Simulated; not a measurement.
# Cl8Nb2, HSE06: a self-consistent calculation at fixed positions

Program: an electronic-structure code (development build), plane waves with its own PAW datasets. The cell is strained, with displaced atoms. It was generated, and needn't be a real material.

## Input

Lengths are in Å, energies in eV and positions fractional. Keys for the starting density, mixing and convergence are left out.

```yaml
crystal:
  lattice:
    - [-0.065447, 6.844633, -0.00662]
    - [3.992669, -3.464226, 4.368914]
    - [4.238208, 3.386147, -4.379122]
  atoms:
    - { symbol: Cl, position: [0.660291, 0.193865, 0.863577] }
    - { symbol: Cl, position: [0.327518, 0.806726, 0.138131] }
    - { symbol: Cl, position: [0.263241, 0.73808, 0.715647] }
    - { symbol: Cl, position: [0.261632, 0.265737, 0.26852] }
    - { symbol: Cl, position: [0.741149, 0.246968, 0.284075] }
    - { symbol: Cl, position: [0.79154, 0.736079, 0.671409] }
    - { symbol: Cl, position: [0.178782, 0.206332, 0.815905] }
    - { symbol: Cl, position: [0.782467, 0.740698, 0.192731] }
    - { symbol: Nb, position: [0.235458, 0.008708, 0.991144] }
    - { symbol: Nb, position: [0.805497, 0.012245, 0.974932] }
kpoints:
  mp_grid: { grid: [2, 2, 2], shift: [0, 0, 0] }
magnetization:
  spin_polarized: false
scf:
  occupations: { method: fermi_dirac, width: 0.0926 }
hamiltonian:
  pseudopotentials: { kind: paw }
  xc: hse06
basis:
  ecutwfc: 420
```

## Result

The hybrid ran on the mesh above. Its free energy and density were then corrected to a 4×3×3 mesh, by adding the change that a PBE run showed between the two meshes.

- Free energy: -17760.6971 eV per cell, -1776.0697 eV per atom (its zero depends on the PAW datasets)
- Valence electrons: 82
- k-points at the start of the run: 8
- Spin: not polarised

Electrons near each atom are the smooth valence density's integral over a sphere (radii in Å: Cl 1.28, Nb 1.40). The spheres may overlap, only waves up to 11 Å⁻¹ are summed, and the values aren't ionic charges.

| Atom | Electrons |
|---|---|
| Cl 1 | 6.43 |
| Cl 2 | 6.33 |
| Cl 3 | 6.30 |
| Cl 4 | 6.32 |
| Cl 5 | 6.27 |
| Cl 6 | 6.23 |
| Cl 7 | 6.64 |
| Cl 8 | 6.21 |
| Nb 9 | 11.67 |
| Nb 10 | 11.66 |

Long-wave Fourier components of the smooth valence density, as the integral over the cell of the density times exp(-iG·r), in electrons:

| h k l | d, Å | Re | Im |
|---|---|---|---|
| 0 0 1 | 6.103 | 27.2 | 1.35 |
| 0 1 0 | 5.883 | 24.9 | -0.98 |
| 1 -1 1 | 5.394 | -0.67 | -0.36 |
| 1 0 0 | 5.383 | 2.59 | -0.46 |
| 1 -1 0 | 5.311 | 3.69 | -2.33 |
| 1 0 1 | 5.212 | 3.51 | 0.16 |
| 0 1 -1 | 4.370 | 24.0 | -6.22 |
| 0 1 1 | 4.112 | 17.2 | -0.22 |
| 2 -1 1 | 3.422 | -13.8 | 3.98 |
| 1 0 -1 | 3.412 | -0.17 | -4.28 |
| 1 -1 2 | 3.391 | -2.19 | -1.06 |
| 1 -2 1 | 3.338 | -0.18 | 3.35 |
| 1 -1 -1 | 3.329 | 1.03 | 0.04 |
| 1 1 0 | 3.309 | 1.65 | -0.94 |

This state isn't known to be the ground state.
